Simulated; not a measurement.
# NaBr6YCl2, a composed functional: a self-consistent calculation at fixed positions

Program: an electronic-structure code (development build), plane waves with its own PAW datasets. The cell is a known structure type with other elements put in, then strained and with its atoms displaced. It was generated, and needn't be a real material.

## Input

Lengths are in Å, energies in eV and positions fractional. Keys for the starting density, mixing and convergence are left out.

```yaml
crystal:
  lattice:
    - [-0.032158, 5.356751, 5.35691]
    - [5.409724, -0.040983, 5.365735]
    - [5.53562, 5.491473, -0.16688]
  atoms:
    - { symbol: Na, position: [0.517088, 0.530223, 0.481384] }
    - { symbol: Br, position: [0.725446, 0.274236, 0.265994] }
    - { symbol: Br, position: [0.244011, 0.777605, 0.268037] }
    - { symbol: Br, position: [0.227218, 0.749955, 0.750722] }
    - { symbol: Br, position: [0.742701, 0.228317, 0.752397] }
    - { symbol: Br, position: [0.205724, 0.274489, 0.733525] }
    - { symbol: Br, position: [0.765887, 0.746828, 0.233617] }
    - { symbol: "Y", position: [0.984062, 0.002646, 0.973287] }
    - { symbol: Cl, position: [0.248263, 0.259752, 0.22892] }
    - { symbol: Cl, position: [0.76078, 0.768492, 0.733719] }
kpoints:
  mp_grid: { grid: [3, 3, 3], shift: [0.5, 0.5, 0.0] }
magnetization:
  spin_polarized: false
scf:
  occupations: { method: gaussian, width: 0.0119 }
  lower_state_search: "off"
hamiltonian:
  pseudopotentials: { kind: paw }
  xc:
    exchange: { pbe: { weight: 1.0, kappa: 1.039, mu: 0.1282 } }
    correlation: pbe
basis:
  ecutwfc: 420
```

## Result

- Free energy: -23793.0918 eV per cell, -2379.3092 eV per atom (its zero depends on the PAW datasets)
- Energy extrapolated to zero smearing: -23793.0907 eV per cell
- Valence electrons: 76
- k-points at the start of the run: 14
- Spin: not polarised

Electrons near each atom are the smooth valence density's integral over a sphere (radii in Å: Na 1.40, Br 1.40, Y 1.40, Cl 1.28). The spheres may overlap, only waves up to 11 Å⁻¹ are summed, and the values aren't ionic charges.

| Atom | Electrons |
|---|---|
| Na 1 | 8.49 |
| Br 2 | 5.89 |
| Br 3 | 5.89 |
| Br 4 | 6.03 |
| Br 5 | 6.07 |
| Br 6 | 5.95 |
| Br 7 | 6.06 |
| Y 8 | 8.97 |
| Cl 9 | 5.89 |
| Cl 10 | 5.89 |

Long-wave Fourier components of the smooth valence density, as its integral over the cell times exp(-iG·r), in electrons:

| h k l | d, Å | Re | Im |
|---|---|---|---|
| 0 0 1 | 6.468 | -0.27 | 0.63 |
| 0 1 0 | 6.274 | 1.06 | 1.46 |
| 1 0 0 | 6.259 | 3.18 | 1.94 |
| 1 1 1 | 6.210 | -3.00 | 3.91 |
| 0 1 1 | 5.487 | 15.2 | 1.29 |
| 1 0 1 | 5.442 | 14.7 | 4.57 |
| 1 1 0 | 5.441 | 14.9 | 0.47 |
| 1 0 -1 | 3.920 | 14.9 | -4.15 |
| 0 1 -1 | 3.911 | 14.4 | -4.56 |
| 1 1 2 | 3.896 | 14.3 | 6.39 |
| 1 -1 0 | 3.832 | 14.7 | 0.86 |
| 1 2 1 | 3.809 | 13.7 | -2.29 |
| 2 1 1 | 3.788 | 14.5 | -0.28 |
| 0 1 2 | 3.355 | -1.74 | 1.58 |

This state isn't known to be the ground state.
